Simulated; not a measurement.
# N2, r2SCAN: a self-consistent calculation at fixed positions

Program: an electronic-structure code (development build), plane waves with its own PAW datasets. The system is an isolated atom, molecule or cluster in a periodic box.

## Input

Lengths are in Å, energies in eV and positions fractional. Keys for the starting density, mixing and convergence are left out.

```yaml
crystal:
  lattice:
    - [10.970818, 0.0, 0.0]
    - [0.0, 10.791409, 0.0]
    - [0.0, 0.0, 9.985532]
  atoms:
    - { symbol: "N", position: [0.571301061, 0.545971555, 0.527731897], spin: 1.0 }
    - { symbol: "N", position: [0.428698939, 0.454028445, 0.472268103] }
kpoints:
  mp_grid: { grid: [1, 1, 1], shift: [0.0, 0.0, 0.0] }
magnetization:
  spin_polarized: true
scf:
  occupations: { method: gaussian, width: 0.0266 }
hamiltonian:
  pseudopotentials: { kind: paw }
  xc: r2scan
basis:
  ecutwfc: 500
total_charge: -1
```

## Result

- Free energy: -763.7667 eV per cell, -381.8834 eV per atom (its zero depends on the PAW datasets)
- Energy extrapolated to zero smearing: -763.7667 eV per cell
- Valence electrons: 11
- k-points at the start of the run: 1
- Spin: collinear
- Total spin moment of the cell: about 1.0 μB

Electrons near each atom are the smooth valence density's integral over a sphere (radii in Å: N 1.02). The spheres may overlap, only waves up to 11 Å⁻¹ are summed, and the values aren't ionic charges. The spin moments are the program's own, from other spheres that don't overlap.

| Atom | Electrons | Spin moment, μB |
|---|---|---|
| N 1 | 4.21 | 1.38 |
| N 2 | 4.24 | -0.58 |

Long-wave Fourier components of the smooth valence density, as its integral over the cell times exp(-iG·r), in electrons:

| h k l | d, Å | Re | Im |
|---|---|---|---|
| 1 0 0 | 10.971 | -9.43 | -0.06 |
| 0 1 0 | 10.791 | -10.0 | -0.04 |
| 0 0 1 | 9.986 | -10.3 | -0.03 |
| 1 1 0 | 7.693 | 7.37 | 0.10 |
| 1 -1 0 | 7.693 | 9.79 | 0.01 |
| 1 0 1 | 7.385 | 8.05 | 0.08 |
| 1 0 -1 | 7.385 | 9.59 | 0.03 |
| 0 1 1 | 7.329 | 8.85 | 0.05 |
| 0 1 -1 | 7.329 | 9.87 | 0.01 |
| 1 1 1 | 6.094 | -5.75 | -0.11 |
| 1 1 -1 | 6.094 | -8.06 | -0.07 |
| 1 -1 1 | 6.094 | -8.92 | -0.02 |
| 1 -1 -1 | 6.094 | -9.45 | 0.00 |
| 2 0 0 | 5.485 | 5.66 | 0.07 |

This state isn't known to be the ground state.
